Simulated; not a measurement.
# Pt4In2Sr4, PBE: a self-consistent calculation at fixed positions

Program: an electronic-structure code (development build), plane waves with its own PAW datasets. The cell matches entry 7222640 of the Crystallography Open Database, at 0.977 times its volume per atom.

## Input

Lengths are in Å, energies in eV and positions fractional. Keys for the starting density, mixing and convergence are left out.

```yaml
crystal:
  lattice:
    - [5.094585, 2.972007, 0.0]
    - [5.094585, -2.972007, 0.0]
    - [1.877237, 0.0, -8.022553]
  atoms:
    - { symbol: Pt, position: [0.27382, 0.99836, 0.99744] }
    - { symbol: Pt, position: [0.00164, 0.72618, 0.50256] }
    - { symbol: Pt, position: [0.72618, 0.00164, 0.00256] }
    - { symbol: Pt, position: [0.99836, 0.27382, 0.49744] }
    - { symbol: In, position: [0.1312, 0.8688, 0.75] }
    - { symbol: In, position: [0.8688, 0.1312, 0.25] }
    - { symbol: Sr, position: [0.49302, 0.21062, 0.64778] }
    - { symbol: Sr, position: [0.78938, 0.50698, 0.85222] }
    - { symbol: Sr, position: [0.50698, 0.78938, 0.35222] }
    - { symbol: Sr, position: [0.21062, 0.49302, 0.14778] }
kpoints:
  mp_grid: { grid: [4, 4, 3], shift: [0.5, 0.5, 0.0] }
magnetization:
  spin_polarized: false
scf:
  occupations: { method: fermi_dirac }
  lower_state_search: "off"
hamiltonian:
  pseudopotentials: { kind: paw }
  xc: pbe
basis:
  ecutwfc: 420
```

## Result

- Free energy: -75472.6466 eV per cell, -7547.2647 eV per atom (its zero depends on the PAW datasets)
- Energy extrapolated to zero smearing: -75472.5895 eV per cell
- Valence electrons: 138
- k-points at the start of the run: 16
- Spin: not polarised

Electrons near each atom are the smooth valence density's integral over a sphere (radii in Å: Pt 1.40, In 1.40, Sr 1.40). The spheres may overlap, only waves up to 11 Å⁻¹ are summed, and the values aren't ionic charges.

| Atom | Electrons |
|---|---|
| Pt 1 | 17.01 |
| Pt 2 | 17.01 |
| Pt 3 | 17.01 |
| Pt 4 | 17.01 |
| In 5 | 11.66 |
| In 6 | 11.66 |
| Sr 7 | 8.10 |
| Sr 8 | 8.10 |
| Sr 9 | 8.10 |
| Sr 10 | 8.10 |

Long-wave Fourier components of the smooth valence density, as its integral over the cell times exp(-iG·r), in electrons:

| h k l | d, Å | Re | Im |
|---|---|---|---|
| 0 1 0 | 5.099 | 29.0 | 0.00 |
| 1 0 0 | 5.099 | 29.0 | 0.00 |
| 1 1 0 | 4.961 | 4.26 | 0.00 |
| 0 1 1 | 4.551 | 17.9 | 0.00 |
| 1 0 1 | 4.551 | -17.9 | 0.00 |
| 0 1 -1 | 4.092 | 27.2 | 0.00 |
| 1 0 -1 | 4.092 | -27.2 | 0.00 |
| 0 0 2 | 4.011 | 28.3 | 0.00 |
| 1 1 2 | 3.538 | -0.43 | 0.00 |
| 0 1 2 | 3.349 | 1.88 | 0.00 |
| 1 0 2 | 3.349 | 1.88 | 0.00 |
| 0 1 -2 | 2.987 | 18.5 | 0.00 |
| 1 0 -2 | 2.987 | 18.5 | 0.00 |
| 1 -1 0 | 2.972 | -11.8 | 0.00 |

This state isn't known to be the ground state.
